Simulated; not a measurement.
# P2Zn2K2, a composed functional: a self-consistent calculation at fixed positions

Program: an electronic-structure code (development build), plane waves with its own PAW datasets. The cell is strained, with displaced atoms. It was generated, and needn't be a real material.

## Input

Lengths are in Å, energies in eV and positions fractional. Keys for the starting density, mixing and convergence are left out.

```yaml
crystal:
  lattice:
    - [2.049818, 3.456457, -0.013421]
    - [-2.028914, 3.444388, 0.03779]
    - [-0.126963, 0.034882, 10.394619]
  atoms:
    - { symbol: P, position: [0.380788, 0.331957, 0.24707] }
    - { symbol: P, position: [0.668763, 0.674971, 0.770503] }
    - { symbol: Zn, position: [0.372599, 0.32845, 0.757939] }
    - { symbol: Zn, position: [0.712583, 0.690727, 0.248312] }
    - { symbol: K, position: [0.963934, 0.994508, 0.011544] }
    - { symbol: K, position: [0.994287, 0.010326, 0.529011] }
kpoints:
  mp_grid: { grid: [5, 5, 2], shift: [0.0, 0.0, 0.5] }
magnetization:
  spin_polarized: false
scf:
  occupations: { method: methfessel_paxton, width: 0.0122 }
  lower_state_search: "off"
hamiltonian:
  pseudopotentials: { kind: paw }
  xc:
    exchange: { pbe: { weight: 1.0, kappa: 0.887, mu: 0.1784 } }
    correlation: lyp
basis:
  ecutwfc: 420
```

## Result

- Free energy: -11163.7749 eV per cell, -1860.6291 eV per atom (its zero depends on the PAW datasets)
- Energy extrapolated to zero smearing: -11163.7749 eV per cell
- Valence electrons: 52
- k-points at the start of the run: 25
- Spin: not polarised

Electrons near each atom are the smooth valence density's integral over a sphere (radii in Å: P 1.39, Zn 1.40, K 1.40). The spheres may overlap, only waves up to 11 Å⁻¹ are summed, and the values aren't ionic charges.

| Atom | Electrons |
|---|---|
| P 1 | 4.60 |
| P 2 | 4.65 |
| Zn 3 | 11.52 |
| Zn 4 | 11.49 |
| K 5 | 7.87 |
| K 6 | 7.85 |

Long-wave Fourier components of the smooth valence density, as the integral over the cell of the density times exp(-iG·r), in electrons:

| h k l | d, Å | Re | Im |
|---|---|---|---|
| 0 0 1 | 10.392 | 1.52 | 0.83 |
| 0 0 2 | 5.196 | -14.7 | -1.92 |
| 1 0 0 | 3.520 | -0.21 | 4.31 |
| 0 1 0 | 3.501 | 1.46 | 0.34 |
| 0 0 3 | 3.464 | -1.92 | 1.96 |
| 1 1 0 | 3.450 | -0.91 | 5.08 |
| 1 0 -1 | 3.352 | -12.1 | 3.99 |
| 0 1 1 | 3.343 | 11.8 | 0.20 |
| 1 0 1 | 3.316 | 11.0 | -1.89 |
| 0 1 -1 | 3.293 | -12.4 | 0.74 |
| 1 1 1 | 3.281 | -9.75 | 6.19 |
| 1 1 -1 | 3.268 | 8.80 | -2.74 |
| 1 0 -2 | 2.939 | 18.7 | 1.98 |
| 0 1 2 | 2.938 | 18.5 | -3.55 |

This state isn't known to be the ground state.
